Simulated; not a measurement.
# CsHgF3, PBE: a self-consistent calculation at fixed positions

Program: an electronic-structure code (development build), plane waves with its own PAW datasets. The cell is strained, with displaced atoms. It was generated, and needn't be a real material.

## Input

Lengths are in Å, energies in eV and positions fractional. Keys for the starting density, mixing and convergence are left out.

```yaml
crystal:
  lattice:
    - [4.638042, 0.102874, -0.129387]
    - [0.102874, 4.388076, -0.055425]
    - [-0.129387, -0.055425, 4.66569]
  atoms:
    - { symbol: Cs, position: [0.011738, 0.040371, 0.99634] }
    - { symbol: Hg, position: [0.486372, 0.507563, 0.505013] }
    - { symbol: F, position: [0.994165, 0.487971, 0.498461] }
    - { symbol: F, position: [0.480524, 0.996588, 0.485669] }
    - { symbol: F, position: [0.499791, 0.50157, 0.997197] }
kpoints:
  mp_grid: { grid: [4, 4, 4], shift: [0.0, 0.5, 0.5] }
magnetization:
  spin_polarized: false
scf:
  occupations: { method: fermi_dirac, width: 0.0586 }
  lower_state_search: "off"
hamiltonian:
  pseudopotentials: { kind: paw }
  xc: pbe
basis:
  ecutwfc: 420
```

## Result

- Free energy: -21910.7101 eV per cell, -4382.1420 eV per atom (its zero depends on the PAW datasets)
- Energy extrapolated to zero smearing: -21910.7101 eV per cell
- Valence electrons: 50
- k-points at the start of the run: 32
- Spin: not polarised

Electrons near each atom are the smooth valence density's integral over a sphere (radii in Å: Cs 1.40, Hg 1.40, F 0.96). The spheres may overlap, only waves up to 11 Å⁻¹ are summed, and the values aren't ionic charges.

| Atom | Electrons |
|---|---|
| Cs 1 | 6.70 |
| Hg 2 | 18.43 |
| F 3 | 6.66 |
| F 4 | 6.68 |
| F 5 | 6.66 |

Long-wave Fourier components of the smooth valence density, as the integral over the cell of the density times exp(-iG·r), in electrons:

| h k l | d, Å | Re | Im |
|---|---|---|---|
| 0 0 1 | 4.659 | -16.9 | 0.10 |
| 1 0 0 | 4.629 | -16.8 | -2.32 |
| 0 1 0 | 4.384 | -17.0 | -0.84 |
| 1 0 -1 | 3.378 | 11.3 | 1.35 |
| 1 1 0 | 3.256 | 10.9 | -2.13 |
| 0 1 -1 | 3.229 | 10.8 | -0.22 |
| 1 0 1 | 3.198 | 10.6 | 1.36 |
| 0 1 1 | 3.157 | 10.5 | -1.96 |
| 1 -1 0 | 3.114 | 10.3 | 1.99 |
| 1 1 -1 | 2.741 | 6.40 | -0.96 |
| 1 -1 -1 | 2.614 | 6.38 | -1.70 |
| 1 1 1 | 2.602 | 5.96 | 1.13 |
| 1 -1 1 | 2.565 | 6.06 | 0.25 |
| 0 0 2 | 2.330 | 24.9 | 0.53 |

This state isn't known to be the ground state.
